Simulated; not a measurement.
# Pb4Y2, PBE: a self-consistent calculation at fixed positions

Program: an electronic-structure code (development build), plane waves with its own PAW datasets. The cell is strained, with displaced atoms. It was generated, and needn't be a real material.

## Input

Lengths are in Å, energies in eV and positions fractional. Keys for the starting density, mixing and convergence are left out.

```yaml
crystal:
  lattice:
    - [4.479899, 0.014403, -0.003995]
    - [2.213897, -8.043383, -0.024683]
    - [0.003907, -0.012266, -4.435831]
  atoms:
    - { symbol: Pb, position: [0.424621, 0.140657, 0.742641] }
    - { symbol: Pb, position: [0.561671, 0.861264, 0.255226] }
    - { symbol: "Y", position: [0.068533, 0.800978, 0.726957] }
    - { symbol: "Y", position: [0.911065, 0.19549, 0.245466] }
    - { symbol: Pb, position: [0.756761, 0.481983, 0.732697] }
    - { symbol: Pb, position: [0.259099, 0.495671, 0.259198] }
kpoints:
  mp_grid: { grid: [4, 3, 4], shift: [0.0, 0.0, 0.5] }
magnetization:
  spin_polarized: false
scf:
  occupations: { method: fermi_dirac }
  lower_state_search: "off"
hamiltonian:
  pseudopotentials: { kind: paw }
  xc: pbe
basis:
  ecutwfc: 420
```

## Result

- Free energy: -55325.0201 eV per cell, -9220.8367 eV per atom (its zero depends on the PAW datasets)
- Energy extrapolated to zero smearing: -55324.9651 eV per cell
- Valence electrons: 78
- k-points at the start of the run: 24
- Spin: not polarised

Electrons near each atom are the smooth valence density's integral over a sphere (radii in Å: Pb 1.40, Y 1.40). The spheres may overlap, only waves up to 11 Å⁻¹ are summed, and the values aren't ionic charges.

| Atom | Electrons |
|---|---|
| Pb 1 | 12.17 |
| Pb 2 | 12.17 |
| Y 3 | 8.88 |
| Y 4 | 8.92 |
| Pb 5 | 12.14 |
| Pb 6 | 12.13 |

Long-wave Fourier components of the smooth valence density, as its integral over the cell times exp(-iG·r), in electrons:

| h k l | d, Å | Re | Im |
|---|---|---|---|
| 0 1 0 | 8.050 | -2.73 | -1.80 |
| 0 0 1 | 4.436 | -3.39 | -0.15 |
| 1 0 0 | 4.323 | -5.57 | 0.07 |
| 1 1 0 | 4.309 | -6.41 | 0.14 |
| 0 2 0 | 4.025 | 4.47 | 2.47 |
| 0 1 1 | 3.894 | 3.46 | -1.04 |
| 0 1 -1 | 3.876 | -1.79 | -0.73 |
| 1 -1 0 | 3.450 | -6.99 | -0.24 |
| 1 2 0 | 3.428 | -10.5 | -0.71 |
| 1 0 1 | 3.096 | -3.96 | 1.39 |
| 1 1 1 | 3.096 | 1.54 | -0.84 |
| 1 0 -1 | 3.096 | 3.85 | -1.24 |
| 1 1 -1 | 3.086 | -1.43 | 0.23 |
| 0 2 1 | 2.989 | 6.53 | -1.12 |

This state isn't known to be the ground state.
